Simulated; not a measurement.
# Cd2Cl2O2H2, a composed functional: a self-consistent calculation at fixed positions

Program: an electronic-structure code (development build), plane waves with its own PAW datasets. The cell is a known structure type with other elements put in, at an estimated volume. It was generated, and needn't be a real material.

## Input

Lengths are in Å, energies in eV and positions fractional. Keys for the starting density, mixing and convergence are left out.

```yaml
crystal:
  lattice:
    - [0.0, 3.881159, 0.0]
    - [5.263205, -1.94058, 0.0]
    - [-2.055697, 1.94058, -6.230433]
  atoms:
    - { symbol: Cd, position: [0.1719, 0.103, 0.7592] }
    - { symbol: Cd, position: [0.8281, 0.897, 0.2408] }
    - { symbol: Cl, position: [0.4332, 0.6754, 0.809] }
    - { symbol: Cl, position: [0.5668, 0.3246, 0.191] }
    - { symbol: O, position: [0.198, 0.805, 0.409] }
    - { symbol: O, position: [0.802, 0.195, 0.591] }
    - { symbol: H, position: [0.108, 0.626, 0.41] }
    - { symbol: H, position: [0.892, 0.374, 0.59] }
kpoints:
  mp_grid: { grid: [5, 4, 3], shift: [0.5, 0.0, 0.5] }
magnetization:
  spin_polarized: false
scf:
  occupations: { method: methfessel_paxton, width: 0.0841 }
  lower_state_search: "off"
hamiltonian:
  pseudopotentials: { kind: paw }
  xc: { exchange: { b88: 0.77, rpbe: 0.23 }, correlation: pbe }
basis:
  ecutwfc: 420
```

## Result

- Free energy: -19879.8807 eV per cell, -2484.9851 eV per atom (its zero depends on the PAW datasets)
- Energy extrapolated to zero smearing: -19879.8807 eV per cell
- Valence electrons: 68
- k-points at the start of the run: 31
- Spin: not polarised

Electrons near each atom are the smooth valence density's integral over a sphere (radii in Å: Cd 1.40, Cl 1.28, O 0.95, H 0.66). The spheres may overlap, only waves up to 11 Å⁻¹ are summed, and the values aren't ionic charges.

| Atom | Electrons |
|---|---|
| Cd 1 | 18.43 |
| Cd 2 | 18.43 |
| Cl 3 | 6.15 |
| Cl 4 | 6.15 |
| O 5 | 5.81 |
| O 6 | 5.81 |
| H 7 | 1.12 |
| H 8 | 1.12 |

Long-wave Fourier components of the smooth valence density, as its integral over the cell times exp(-iG·r), in electrons:

| h k l | d, Å | Re | Im |
|---|---|---|---|
| 0 0 1 | 6.230 | -4.58 | 0.00 |
| 0 1 0 | 4.998 | 24.6 | 0.00 |
| 0 1 -1 | 4.679 | -19.7 | 0.00 |
| 1 0 0 | 3.585 | 10.1 | 0.00 |
| 1 -1 1 | 3.585 | 10.1 | 0.00 |
| 0 1 1 | 3.412 | 13.8 | 0.00 |
| 1 0 1 | 3.374 | 17.8 | 0.00 |
| 1 -1 0 | 3.374 | 17.8 | 0.00 |
| 0 1 -2 | 3.119 | -7.09 | 0.00 |
| 0 0 2 | 3.115 | -28.5 | 0.00 |
| 1 0 -1 | 2.896 | -25.3 | 0.00 |
| 1 -1 2 | 2.896 | -25.3 | 0.00 |
| 0 2 -1 | 2.620 | -25.4 | 0.00 |
| 1 1 0 | 2.601 | 8.65 | 0.00 |

This state isn't known to be the ground state.
